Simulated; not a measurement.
# Tl3S6Cr3, r2SCAN: a self-consistent calculation at fixed positions

Program: an electronic-structure code (development build), plane waves with its own PAW datasets. The cell is a slab in vacuum. It was generated, and needn't be a real material.

## Input

Lengths are in Å, energies in eV and positions fractional. Keys for the starting density, mixing and convergence are left out.

```yaml
crystal:
  lattice:
    - [7.43222, 0.0, 0.0]
    - [0.873107, -3.465472, 0.0]
    - [0.0, 0.0, 17.583089]
  atoms:
    - { symbol: Tl, position: [0.462135, 0.606082, 0.074669] }
    - { symbol: Tl, position: [0.407026, 0.146688, 0.214918] }
    - { symbol: Tl, position: [0.360866, 0.689102, 0.388276] }
    - { symbol: S, position: [0.160725, 0.268105, 0.108351] }
    - { symbol: S, position: [0.078592, 0.762372, 0.272295] }
    - { symbol: S, position: [0.017595, 0.29471, 0.44277] }
    - { symbol: Cr, position: [0.983671, 0.871479, 0.037602] }
    - { symbol: Cr, position: [0.901537, 0.491365, 0.209401] }
    - { symbol: Cr, position: [0.863211, 0.861321, 0.371834] }
    - { symbol: S, position: [0.760129, 0.983543, 0.138299] }
    - { symbol: S, position: [0.756955, 0.444251, 0.320993] }
    - { symbol: S, position: [0.676503, 0.003236, 0.483609] }
kpoints:
  mp_grid: { grid: [3, 5, 1], shift: [0.0, 0.0, 0.0] }
magnetization:
  spin_polarized: false
scf:
  occupations: { method: fermi_dirac }
  lower_state_search: "off"
hamiltonian:
  pseudopotentials: { kind: paw }
  xc: r2scan
basis:
  ecutwfc: 500
```

## Result

- Free energy: -49955.5372 eV per cell, -4162.9614 eV per atom (its zero depends on the PAW datasets)
- Energy extrapolated to zero smearing: -49955.2866 eV per cell
- Valence electrons: 117
- k-points at the start of the run: 8
- Spin: not polarised

Electrons near each atom are the smooth valence density's integral over a sphere (radii in Å: Tl 1.40, S 1.32, Cr 1.40). The spheres may overlap, only waves up to 11 Å⁻¹ are summed, and the values aren't ionic charges.

| Atom | Electrons |
|---|---|
| Tl 1 | 11.28 |
| Tl 2 | 11.33 |
| Tl 3 | 11.17 |
| S 4 | 5.40 |
| S 5 | 5.51 |
| S 6 | 5.18 |
| Cr 7 | 12.93 |
| Cr 8 | 13.71 |
| Cr 9 | 13.95 |
| S 10 | 5.48 |
| S 11 | 5.72 |
| S 12 | 5.02 |

Long-wave Fourier components of the smooth valence density, as its integral over the cell times exp(-iG·r), in electrons:

| h k l | d, Å | Re | Im |
|---|---|---|---|
| 0 0 1 | 17.583 | 5.28 | -74.7 |
| 0 0 2 | 8.791 | -1.03 | -2.64 |
| 1 0 0 | 7.207 | 14.5 | 8.45 |
| 1 0 1 | 6.669 | 7.20 | -15.1 |
| 1 0 -1 | 6.669 | -3.31 | 1.78 |
| 0 0 3 | 5.861 | 3.98 | -25.7 |
| 1 0 2 | 5.574 | -4.16 | 2.40 |
| 1 0 -2 | 5.574 | 4.91 | -5.72 |
| 1 0 3 | 4.547 | 6.13 | 0.35 |
| 1 0 -3 | 4.547 | 10.3 | -0.82 |
| 0 0 4 | 4.396 | -5.29 | -0.12 |
| 1 0 4 | 3.753 | 5.86 | -1.27 |
| 1 0 -4 | 3.753 | 7.09 | 0.54 |
| 2 0 0 | 3.603 | 16.1 | 32.7 |

This state isn't known to be the ground state.
